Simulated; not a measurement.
# HoCuGa3, r2SCAN: a self-consistent calculation at fixed positions

Program: an electronic-structure code (development build), plane waves with its own PAW datasets. The cell is a known structure type with other elements put in, then strained and with its atoms displaced. It was generated, and needn't be a real material.

## Input

Lengths are in Å, energies in eV and positions fractional. Keys for the starting density, mixing and convergence are left out.

```yaml
crystal:
  lattice:
    - [0.004054, 3.985208, -0.009642]
    - [3.982838, 0.004054, 0.006345]
    - [1.985333, 2.006959, -5.116111]
  atoms:
    - { symbol: Ho, position: [0.12492, 0.131337, 0.76892] }
    - { symbol: Cu, position: [0.528653, 0.533445, 0.996049] }
    - { symbol: Ga, position: [0.862962, 0.347186, 0.332312] }
    - { symbol: Ga, position: [0.34449, 0.814342, 0.284096] }
    - { symbol: Ga, position: [0.723881, 0.674225, 0.503165] }
kpoints:
  mp_grid: { grid: [5, 5, 4], shift: [0.5, 0.0, 0.0] }
magnetization:
  spin_polarized: false
scf:
  occupations: { method: fermi_dirac }
  lower_state_search: standard
hamiltonian:
  pseudopotentials: { kind: paw }
  xc: r2scan
basis:
  ecutwfc: 500
```

## Result

- Free energy: -29328.6157 eV per cell, -5865.7231 eV per atom (its zero depends on the PAW datasets)
- Energy extrapolated to zero smearing: -29328.4206 eV per cell
- Valence electrons: 79
- k-points at the start of the run: 51
- Spin: not polarised

Electrons near each atom are the smooth valence density's integral over a sphere (radii in Å: Ho 1.40, Cu 1.40, Ga 1.40). The spheres may overlap, only waves up to 11 Å⁻¹ are summed, and the values aren't ionic charges.

| Atom | Electrons |
|---|---|
| Ho 1 | 18.93 |
| Cu 2 | 18.71 |
| Ga 3 | 12.89 |
| Ga 4 | 12.55 |
| Ga 5 | 13.18 |

Long-wave Fourier components of the smooth valence density, as its integral over the cell times exp(-iG·r), in electrons:

| h k l | d, Å | Re | Im |
|---|---|---|---|
| 0 0 1 | 5.114 | 0.08 | -2.64 |
| 1 0 1 | 3.719 | -5.76 | -0.28 |
| 0 1 0 | 3.715 | -11.6 | 2.03 |
| 0 1 1 | 3.707 | 5.25 | 6.13 |
| 1 0 0 | 3.707 | -5.52 | 1.27 |
| 1 1 1 | 2.820 | 16.4 | -2.74 |
| 1 -1 0 | 2.814 | 18.0 | 0.78 |
| 1 0 2 | 2.597 | -21.9 | 26.3 |
| 0 1 -1 | 2.594 | -17.0 | -12.6 |
| 0 1 2 | 2.586 | -20.7 | 14.1 |
| 1 0 -1 | 2.585 | -19.6 | -16.5 |
| 0 0 2 | 2.557 | -1.65 | 13.7 |
| 1 -1 1 | 2.471 | 14.2 | 29.0 |
| 1 1 2 | 2.471 | 13.5 | 15.9 |

This state isn't known to be the ground state.
